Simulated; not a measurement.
# FeSnRu2, revPBE: a self-consistent calculation at fixed positions

Program: an electronic-structure code (development build), plane waves with its own PAW datasets. The cell is strained, with displaced atoms. It was generated, and needn't be a real material.

## Input

Lengths are in Å, energies in eV and positions fractional. Keys for the starting density, mixing and convergence are left out.

```yaml
crystal:
  lattice:
    - [0.005713, 3.045288, 3.062071]
    - [3.024182, 0.012145, 3.055639]
    - [3.049718, 3.064391, -0.01339]
  atoms:
    - { symbol: Fe, position: [0.013524, 0.990639, 0.988653] }
    - { symbol: Sn, position: [0.544592, 0.465048, 0.507972] }
    - { symbol: Ru, position: [0.271619, 0.232796, 0.245019] }
    - { symbol: Ru, position: [0.769683, 0.77169, 0.761524] }
kpoints:
  mp_grid: { grid: [5, 5, 5], shift: [0.5, 0.5, 0.5] }
magnetization:
  spin_polarized: false
scf:
  occupations: { method: fermi_dirac }
  lower_state_search: "off"
hamiltonian:
  pseudopotentials: { kind: paw }
  xc: revpbe
basis:
  ecutwfc: 420
```

## Result

- Free energy: -22280.4565 eV per cell, -5570.1141 eV per atom (its zero depends on the PAW datasets)
- Energy extrapolated to zero smearing: -22280.3354 eV per cell
- Valence electrons: 62
- k-points at the start of the run: 63
- Spin: not polarised

Electrons near each atom are the smooth valence density's integral over a sphere (radii in Å: Fe 1.40, Sn 1.40, Ru 1.40). The spheres may overlap, only waves up to 11 Å⁻¹ are summed, and the values aren't ionic charges.

| Atom | Electrons |
|---|---|
| Fe 1 | 15.87 |
| Sn 2 | 12.81 |
| Ru 3 | 15.37 |
| Ru 4 | 15.40 |

Long-wave Fourier components of the smooth valence density, as the integral over the cell of the density times exp(-iG·r), in electrons:

| h k l | d, Å | Re | Im |
|---|---|---|---|
| 0 0 1 | 3.543 | 4.32 | 1.33 |
| 1 1 1 | 3.523 | -0.43 | 2.18 |
| 1 0 0 | 3.514 | 3.38 | 1.52 |
| 0 1 0 | 3.504 | 6.10 | -1.32 |
| 1 1 0 | 3.066 | 0.49 | 2.03 |
| 1 0 1 | 3.049 | -0.01 | 0.09 |
| 0 1 1 | 3.034 | 0.32 | 3.60 |
| 0 1 -1 | 2.164 | 27.6 | 1.50 |
| 1 0 -1 | 2.163 | 27.5 | -4.14 |
| 1 1 2 | 2.162 | 27.1 | -2.21 |
| 2 1 1 | 2.159 | 26.6 | -6.27 |
| 1 2 1 | 2.149 | 26.8 | -0.65 |
| 1 -1 0 | 2.139 | 26.4 | -5.46 |
| 1 1 -1 | 1.852 | 3.69 | -0.78 |

This state isn't known to be the ground state. Spin polarisation was switched off, and a magnetic state may lie much lower.
